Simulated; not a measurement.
# FeKSe3, PBE: a self-consistent calculation at fixed positions

Program: an electronic-structure code (development build), plane waves with its own PAW datasets. The cell is a known structure type with other elements put in, then strained and with its atoms displaced. It was generated, and needn't be a real material.

## Input

Lengths are in Å, energies in eV and positions fractional. Keys for the starting density, mixing and convergence are left out.

```yaml
crystal:
  lattice:
    - [4.816826, 0.005561, 0.034586]
    - [0.005561, 4.783608, -0.047494]
    - [0.034586, -0.047494, 4.708037]
  atoms:
    - { symbol: Fe, position: [0.98056, 0.961146, 0.977135] }
    - { symbol: K, position: [0.460966, 0.467576, 0.45121] }
    - { symbol: Se, position: [0.522027, 0.929555, 0.983428] }
    - { symbol: Se, position: [0.055884, 0.519795, 0.966604] }
    - { symbol: Se, position: [0.042223, 0.986857, 0.493816] }
kpoints:
  mp_grid: { grid: [4, 4, 4], shift: [0.5, 0.0, 0.0] }
magnetization:
  spin_polarized: false
scf:
  occupations: { method: fermi_dirac }
  lower_state_search: "off"
hamiltonian:
  pseudopotentials: { kind: paw }
  xc: pbe
basis:
  ecutwfc: 420
```

## Result

- Free energy: -22425.8427 eV per cell, -4485.1685 eV per atom (its zero depends on the PAW datasets)
- Energy extrapolated to zero smearing: -22425.7254 eV per cell
- Valence electrons: 73
- k-points at the start of the run: 32
- Spin: not polarised

Electrons near each atom are the smooth valence density's integral over a sphere (radii in Å: Fe 1.40, K 1.40, Se 1.40). The spheres may overlap, only waves up to 11 Å⁻¹ are summed, and the values aren't ionic charges.

| Atom | Electrons |
|---|---|
| Fe 1 | 16.20 |
| K 2 | 7.92 |
| Se 3 | 15.04 |
| Se 4 | 15.12 |
| Se 5 | 15.03 |

Long-wave Fourier components of the smooth valence density, as its integral over the cell times exp(-iG·r), in electrons:

| h k l | d, Å | Re | Im |
|---|---|---|---|
| 1 0 0 | 4.816 | 19.4 | -6.33 |
| 0 1 0 | 4.783 | 18.9 | 10.5 |
| 0 0 1 | 4.707 | 20.1 | 3.58 |
| 1 1 0 | 3.398 | 6.29 | 6.59 |
| 1 0 1 | 3.391 | 4.95 | 7.58 |
| 1 -1 0 | 3.389 | 7.45 | 3.85 |
| 0 1 -1 | 3.389 | 5.92 | 7.88 |
| 1 0 -1 | 3.342 | 5.05 | -0.45 |
| 0 1 1 | 3.322 | 2.78 | 10.9 |
| 1 -1 1 | 2.783 | -22.8 | 6.72 |
| 1 1 -1 | 2.760 | -22.0 | 8.56 |
| 1 1 1 | 2.750 | -23.3 | 2.37 |
| 1 -1 -1 | 2.719 | -20.5 | 12.9 |
| 2 0 0 | 2.408 | 36.9 | -8.86 |

This state isn't known to be the ground state.
